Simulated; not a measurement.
# I4P2N2, a composed functional: a self-consistent calculation at fixed positions

Program: an electronic-structure code (development build), plane waves with its own PAW datasets. The cell is a known structure type with other elements put in, at an estimated volume. It was generated, and needn't be a real material.

## Input

Lengths are in Å, energies in eV and positions fractional. Keys for the starting density, mixing and convergence are left out.

```yaml
crystal:
  lattice:
    - [5.926673, 3.669217, 0.0]
    - [5.926673, -3.669217, 0.0]
    - [0.0, 0.0, -6.629144]
  atoms:
    - { symbol: I, position: [0.424, 0.826, 0.932] }
    - { symbol: I, position: [0.576, 0.174, 0.432] }
    - { symbol: I, position: [0.174, 0.576, 0.932] }
    - { symbol: I, position: [0.826, 0.424, 0.432] }
    - { symbol: P, position: [0.129, 0.871, 0.0] }
    - { symbol: P, position: [0.871, 0.129, 0.5] }
    - { symbol: "N", position: [0.915, 0.085, 0.797] }
    - { symbol: "N", position: [0.085, 0.915, 0.297] }
kpoints:
  mp_grid: { grid: [2, 2, 2], shift: [0, 0, 0] }
magnetization:
  spin_polarized: false
scf:
  occupations: { method: fermi_dirac, width: 0.0908 }
hamiltonian:
  pseudopotentials: { kind: paw }
  xc: { preset: r2scan0, exx: 0.278 }
basis:
  ecutwfc: 500
```

## Result

The hybrid ran on the mesh above. Its free energy and density were then corrected to a 3×3×3 mesh, by adding the change that an r2SCAN run showed between the two meshes.

- Free energy: -32383.4664 eV per cell, -4047.9333 eV per atom (its zero depends on the PAW datasets)
- Valence electrons: 88
- k-points at the start of the run: 6
- Spin: not polarised

Electrons near each atom are the smooth valence density's integral over a sphere (radii in Å: I 1.40, P 1.39, N 1.02). The spheres may overlap, only waves up to 11 Å⁻¹ are summed, and the values aren't ionic charges.

| Atom | Electrons |
|---|---|
| I 1 | 15.54 |
| I 2 | 15.54 |
| I 3 | 15.54 |
| I 4 | 15.54 |
| P 5 | 5.98 |
| P 6 | 5.98 |
| N 7 | 4.56 |
| N 8 | 4.56 |

Long-wave Fourier components of the smooth valence density, as its integral over the cell times exp(-iG·r), in electrons:

| h k l | d, Å | Re | Im |
|---|---|---|---|
| 0 1 0 | 6.239 | 0.66 | 0.00 |
| 1 0 0 | 6.239 | 0.66 | 0.00 |
| 1 1 0 | 5.927 | 16.7 | 0.00 |
| 0 1 1 | 4.543 | -10.4 | 35.3 |
| 0 1 -1 | 4.543 | 10.4 | 35.3 |
| 1 0 1 | 4.543 | 10.4 | -35.3 |
| 1 0 -1 | 4.543 | -10.4 | -35.3 |
| 1 -1 0 | 3.669 | -35.3 | 0.00 |
| 1 2 0 | 3.479 | 18.8 | 0.00 |
| 2 1 0 | 3.479 | 18.8 | 0.00 |
| 0 0 2 | 3.315 | 26.5 | 37.3 |
| 1 -1 1 | 3.210 | -16.2 | 20.5 |
| 1 -1 -1 | 3.210 | 16.2 | 20.5 |
| 0 2 0 | 3.120 | 3.14 | 0.00 |

This state isn't known to be the ground state.
